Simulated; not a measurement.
# CrSe2Li, a composed functional: a self-consistent calculation at fixed positions

Program: an electronic-structure code (development build), plane waves with its own PAW datasets. The cell is a known structure type with other elements put in, then strained and with its atoms displaced. It was generated, and needn't be a real material.

## Input

Lengths are in Å, energies in eV and positions fractional. Keys for the starting density, mixing and convergence are left out.

```yaml
crystal:
  lattice:
    - [1.680034, 2.985044, -0.060213]
    - [-1.775112, 3.039937, 0.019872]
    - [-0.139499, -0.04057, 6.51379]
  atoms:
    - { symbol: Cr, position: [0.997123, 0.989924, 0.000495], spin: 3.0 }
    - { symbol: Se, position: [0.32646, 0.32305, 0.226003], spin: 0.0 }
    - { symbol: Se, position: [0.677615, 0.668451, 0.7739], spin: 0.0 }
    - { symbol: Li, position: [0.991346, 0.994841, 0.497345], spin: 0.0 }
kpoints:
  mp_grid: { grid: [4, 4, 2], shift: [0, 0, 0] }
magnetization:
  spin_polarized: true
scf:
  occupations: { method: gaussian, width: 0.0144 }
hamiltonian:
  pseudopotentials: { kind: paw }
  xc:
    exchange: pbe
    correlation: pbe
    exx: [{ coeff: 0.29, omega: 0.922 }, { coeff: 0.108 }]
basis:
  ecutwfc: 420
```

## Result

The hybrid ran on the mesh above. Its free energy and density were then corrected to a 6×6×3 mesh, by adding the change that a PBE run showed between the two meshes.

- Free energy: -14526.5401 eV per cell, -3631.6350 eV per atom (its zero depends on the PAW datasets)
- Valence electrons: 49
- k-points at the start of the run: 20
- Spin: collinear
- Total spin moment of the cell: about 3.1 μB

Electrons near each atom are the smooth valence density's integral over a sphere (radii in Å: Cr 1.40, Se 1.40, Li 1.40). The spheres may overlap, only waves up to 11 Å⁻¹ are summed, and the values aren't ionic charges. The spin moments are the program's own, from other spheres that don't overlap.

| Atom | Electrons | Spin moment, μB |
|---|---|---|
| Cr 1 | 13.45 | 2.83 |
| Se 2 | 15.25 | -0.07 |
| Se 3 | 15.24 | -0.07 |
| Li 4 | 2.74 | 0.00 |

Long-wave Fourier components of the smooth valence density, as its integral over the cell times exp(-iG·r), in electrons:

| h k l | d, Å | Re | Im |
|---|---|---|---|
| 0 0 1 | 6.508 | 14.4 | -0.08 |
| 0 0 2 | 3.254 | -10.3 | -0.01 |
| 0 1 0 | 3.037 | 0.98 | 0.38 |
| 1 1 0 | 3.011 | -1.52 | 0.75 |
| 1 0 0 | 2.954 | 1.33 | 0.39 |
| 0 1 1 | 2.787 | -12.5 | -0.08 |
| 1 1 -1 | 2.748 | -11.4 | 0.38 |
| 1 0 -1 | 2.737 | 23.7 | -0.10 |
| 0 1 -1 | 2.718 | 23.4 | 0.99 |
| 1 1 1 | 2.718 | 21.6 | 0.71 |
| 1 0 1 | 2.645 | -12.1 | 0.24 |
| 0 1 2 | 2.257 | 12.2 | 0.62 |
| 1 0 -2 | 2.238 | 21.0 | 0.06 |
| 1 1 -2 | 2.226 | 14.3 | 0.81 |

This state isn't known to be the ground state.
